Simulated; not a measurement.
# F6Cr2K2, PBE: a self-consistent calculation at fixed positions

Program: an electronic-structure code (development build), plane waves with its own PAW datasets. The cell is strained, with displaced atoms. It was generated, and needn't be a real material.

## Input

Lengths are in Å, energies in eV and positions fractional. Keys for the starting density, mixing and convergence are left out.

```yaml
crystal:
  lattice:
    - [-3.033409, 3.021288, 4.027606]
    - [3.025473, -3.036741, 4.033278]
    - [3.04188, 3.045212, -4.039265]
  atoms:
    - { symbol: F, position: [0.757437, 0.253461, 0.487367] }
    - { symbol: F, position: [0.268158, 0.75519, 0.51536] }
    - { symbol: Cr, position: [0.490197, 0.982368, 0.479978] }
    - { symbol: Cr, position: [0.005884, 0.484225, 0.469571] }
    - { symbol: K, position: [0.26231, 0.257671, 0.019409] }
    - { symbol: K, position: [0.763032, 0.746496, 0.988696] }
    - { symbol: F, position: [0.714021, 0.216408, 0.948409] }
    - { symbol: F, position: [0.224921, 0.270051, 0.489606] }
    - { symbol: F, position: [0.268448, 0.783903, 0.03635] }
    - { symbol: F, position: [0.751588, 0.710447, 0.488078] }
kpoints:
  mp_grid: { grid: [4, 4, 4], shift: [0.5, 0.0, 0.5] }
magnetization:
  spin_polarized: false
scf:
  occupations: { method: fermi_dirac }
  lower_state_search: "off"
hamiltonian:
  pseudopotentials: { kind: paw }
  xc: pbe
basis:
  ecutwfc: 420
```

## Result

- Free energy: -14684.6792 eV per cell, -1468.4679 eV per atom (its zero depends on the PAW datasets)
- Energy extrapolated to zero smearing: -14684.4189 eV per cell
- Valence electrons: 88
- k-points at the start of the run: 32
- Spin: not polarised

Electrons near each atom are the smooth valence density's integral over a sphere (radii in Å: F 0.96, Cr 1.40, K 1.40). The spheres may overlap, only waves up to 11 Å⁻¹ are summed, and the values aren't ionic charges.

| Atom | Electrons |
|---|---|
| F 1 | 6.71 |
| F 2 | 6.74 |
| Cr 3 | 13.49 |
| Cr 4 | 13.63 |
| K 5 | 7.82 |
| K 6 | 7.82 |
| F 7 | 6.70 |
| F 8 | 6.73 |
| F 9 | 6.71 |
| F 10 | 6.69 |

Long-wave Fourier components of the smooth valence density, as its integral over the cell times exp(-iG·r), in electrons:

| h k l | d, Å | Re | Im |
|---|---|---|---|
| 0 1 -1 | 4.856 | 3.38 | -0.89 |
| 1 0 -1 | 4.852 | 1.16 | 1.81 |
| 0 1 0 | 4.843 | -0.10 | -0.02 |
| 1 0 0 | 4.838 | -1.51 | -1.09 |
| 0 0 1 | 4.296 | -22.1 | -4.06 |
| 1 -1 0 | 4.284 | -22.2 | 1.31 |
| 1 1 -1 | 4.030 | 21.5 | 2.05 |
| 1 -1 -1 | 3.034 | 18.1 | -5.09 |
| 1 -1 1 | 3.033 | 18.5 | -2.37 |
| 1 1 -2 | 2.945 | -17.2 | 2.71 |
| 0 2 -1 | 2.937 | -18.1 | -0.38 |
| 2 0 -1 | 2.933 | -17.3 | 2.27 |
| 1 1 0 | 2.933 | -18.0 | -3.34 |
| 0 1 -2 | 2.577 | -5.17 | 1.72 |

This state isn't known to be the ground state.
